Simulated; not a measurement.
# CdLu, a composed functional: a self-consistent calculation at fixed positions

Program: an electronic-structure code (development build), plane waves with its own PAW datasets. The cell is a known structure type with other elements put in, at an estimated volume. It was generated, and needn't be a real material.

## Input

Lengths are in Å, energies in eV and positions fractional. Keys for the starting density, mixing and convergence are left out.

```yaml
crystal:
  lattice:
    - [0.0, 2.753042, 2.753042]
    - [2.753042, 0.0, 2.753042]
    - [2.753042, 2.753042, 0.0]
  atoms:
    - { symbol: Cd, position: [0.5, 0.5, 0.5] }
    - { symbol: Lu, position: [0.0, 0.0, 0.0] }
kpoints:
  mp_grid: { grid: [6, 6, 6], shift: [0.0, 0.0, 0.0] }
magnetization:
  spin_polarized: false
scf:
  occupations: { method: fermi_dirac }
  lower_state_search: "off"
hamiltonian:
  pseudopotentials: { kind: paw }
  xc: { exchange: { b88: 0.41, pbe: 0.59 }, correlation: vwn5 }
basis:
  ecutwfc: 420
```

## Result

- Free energy: -23146.0678 eV per cell, -11573.0339 eV per atom (its zero depends on the PAW datasets)
- Energy extrapolated to zero smearing: -23146.0387 eV per cell
- Valence electrons: 45
- k-points at the start of the run: 16
- Spin: not polarised

Electrons near each atom are the smooth valence density's integral over a sphere (radii in Å: Cd 1.40, Lu 1.40). The spheres may overlap, only waves up to 11 Å⁻¹ are summed, and the values aren't ionic charges.

| Atom | Electrons |
|---|---|
| Cd 1 | 19.22 |
| Lu 2 | 23.11 |

Long-wave Fourier components of the smooth valence density, as its integral over the cell times exp(-iG·r), in electrons:

| h k l | d, Å | Re | Im |
|---|---|---|---|
| 0 0 1 | 3.179 | 3.78 | 0.00 |
| 0 1 0 | 3.179 | 3.78 | 0.00 |
| 1 0 0 | 3.179 | 3.78 | 0.00 |
| 1 1 1 | 3.179 | 3.78 | 0.00 |
| 0 1 1 | 2.753 | 28.9 | 0.00 |
| 1 0 1 | 2.753 | 28.9 | 0.00 |
| 1 1 0 | 2.753 | 28.9 | 0.00 |
| 0 1 -1 | 1.947 | 21.1 | 0.00 |
| 1 0 -1 | 1.947 | 21.1 | 0.00 |
| 1 1 2 | 1.947 | 21.1 | 0.00 |
| 1 2 1 | 1.947 | 21.1 | 0.00 |
| 1 -1 0 | 1.947 | 21.1 | 0.00 |
| 2 1 1 | 1.947 | 21.1 | 0.00 |
| 0 1 2 | 1.660 | 3.05 | 0.00 |

This state isn't known to be the ground state.
